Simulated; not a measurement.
# YKAg2, r2SCAN: a self-consistent calculation at fixed positions

Program: an electronic-structure code (development build), plane waves with its own PAW datasets. The cell is a known structure type with other elements put in, at an estimated volume, with no exact symmetry. It was generated, and needn't be a real material.

## Input

Lengths are in Å, energies in eV and positions fractional. Keys for the starting density, mixing and convergence are left out.

```yaml
crystal:
  lattice:
    - [4.09033737, -0.04124211, 0.05574512]
    - [-2.0808862, 3.68943337, -0.03564642]
    - [0.12492634, -2.46215336, 7.46287769]
  atoms:
    - { symbol: "Y", position: [0.547988, 0.040179, 0.50749] }
    - { symbol: K, position: [0.006799, 0.983403, 0.997061] }
    - { symbol: Ag, position: [0.2517, 0.463037, 0.697864] }
    - { symbol: Ag, position: [0.761808, 0.552998, 0.290037] }
kpoints:
  mp_grid: { grid: [5, 5, 3], shift: [0.0, 0.0, 0.5] }
magnetization:
  spin_polarized: false
scf:
  occupations: { method: fermi_dirac }
  lower_state_search: "off"
hamiltonian:
  pseudopotentials: { kind: paw }
  xc: r2scan
basis:
  ecutwfc: 500
```

## Result

- Free energy: -20609.2603 eV per cell, -5152.3151 eV per atom (its zero depends on the PAW datasets)
- Energy extrapolated to zero smearing: -20609.2238 eV per cell
- Valence electrons: 58
- k-points at the start of the run: 38
- Spin: not polarised

Electrons near each atom are the smooth valence density's integral over a sphere (radii in Å: Y 1.40, K 1.40, Ag 1.40). The spheres may overlap, only waves up to 11 Å⁻¹ are summed, and the values aren't ionic charges.

| Atom | Electrons |
|---|---|
| Y 1 | 8.89 |
| K 2 | 7.88 |
| Ag 3 | 18.20 |
| Ag 4 | 18.14 |

Long-wave Fourier components of the smooth valence density, as its integral over the cell times exp(-iG·r), in electrons:

| h k l | d, Å | Re | Im |
|---|---|---|---|
| 0 0 1 | 7.456 | -11.7 | 0.21 |
| 0 0 2 | 3.728 | -11.8 | -2.23 |
| 0 1 -1 | 3.622 | -0.08 | 1.72 |
| 1 -1 0 | 3.542 | 6.63 | -0.49 |
| 1 0 0 | 3.510 | 0.87 | 1.50 |
| 0 1 0 | 3.482 | -15.2 | 0.42 |
| 1 -1 1 | 3.454 | -16.1 | -2.58 |
| 1 0 -1 | 3.356 | -15.1 | 0.30 |
| 0 1 -2 | 3.073 | 34.7 | -3.58 |
| 1 0 1 | 3.022 | 34.0 | -1.99 |
| 1 -1 -1 | 2.993 | 31.7 | -1.48 |
| 1 -1 2 | 2.841 | 7.71 | 0.85 |
| 0 1 1 | 2.831 | 13.2 | 1.89 |
| 1 0 -2 | 2.748 | 12.2 | -0.84 |

This state isn't known to be the ground state.
